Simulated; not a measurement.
# PbO3ZrCeSb, PBE: a self-consistent calculation at fixed positions

Program: an electronic-structure code (development build), plane waves with its own PAW datasets. The cell is a stack of two films. It was generated, and needn't be a real material.

## Input

Lengths are in Å, energies in eV and positions fractional. Keys for the starting density, mixing and convergence are left out.

```yaml
crystal:
  lattice:
    - [4.266823, 0.027095, 0.022407]
    - [0.0272, 4.294442, 0.056899]
    - [0.041344, 0.104582, 7.796349]
  atoms:
    - { symbol: Pb, position: [0.100822, 0.927653, 0.344973] }
    - { symbol: O, position: [0.589524, 0.411133, 0.358411] }
    - { symbol: O, position: [0.58314, 0.889779, 0.110047] }
    - { symbol: O, position: [0.092656, 0.415311, 0.118108] }
    - { symbol: Zr, position: [0.588146, 0.403495, 0.118691] }
    - { symbol: Ce, position: [0.98349, 0.853891, 0.737378] }
    - { symbol: Sb, position: [0.486493, 0.352781, 0.732653] }
kpoints:
  mp_grid: { grid: [4, 4, 3], shift: [0.0, 0.5, 0.5] }
magnetization:
  spin_polarized: false
scf:
  occupations: { method: fermi_dirac }
  lower_state_search: "off"
hamiltonian:
  pseudopotentials: { kind: paw }
  xc: pbe
basis:
  ecutwfc: 420
```

## Result

- Free energy: -30856.1359 eV per cell, -4408.0194 eV per atom (its zero depends on the PAW datasets)
- Energy extrapolated to zero smearing: -30855.9953 eV per cell
- Valence electrons: 71
- k-points at the start of the run: 24
- Spin: not polarised

Electrons near each atom are the smooth valence density's integral over a sphere (radii in Å: Pb 1.40, O 0.95, Zr 1.40, Ce 1.40, Sb 1.40). The spheres may overlap, only waves up to 11 Å⁻¹ are summed, and the values aren't ionic charges.

| Atom | Electrons |
|---|---|
| Pb 1 | 11.76 |
| O 2 | 5.65 |
| O 3 | 5.63 |
| O 4 | 5.64 |
| Zr 5 | 10.55 |
| Ce 6 | 9.38 |
| Sb 7 | 13.33 |

Long-wave Fourier components of the smooth valence density, as its integral over the cell times exp(-iG·r), in electrons:

| h k l | d, Å | Re | Im |
|---|---|---|---|
| 0 0 1 | 7.794 | 3.50 | -5.77 |
| 0 1 0 | 4.293 | -5.33 | -5.84 |
| 1 0 0 | 4.266 | -7.86 | 0.74 |
| 0 0 2 | 3.897 | -19.6 | -7.49 |
| 0 1 1 | 3.803 | -4.05 | -3.81 |
| 1 0 1 | 3.759 | -5.27 | 1.29 |
| 1 0 -1 | 3.726 | -5.85 | 6.78 |
| 0 1 -1 | 3.719 | -8.14 | -1.15 |
| 1 1 0 | 3.045 | 16.1 | 9.90 |
| 1 -1 0 | 3.007 | 13.2 | -17.6 |
| 0 1 2 | 2.924 | -3.36 | 10.9 |
| 1 0 2 | 2.892 | 6.25 | 9.37 |
| 1 0 -2 | 2.863 | -2.06 | -5.92 |
| 1 1 1 | 2.862 | -21.7 | -1.10 |

This state isn't known to be the ground state.
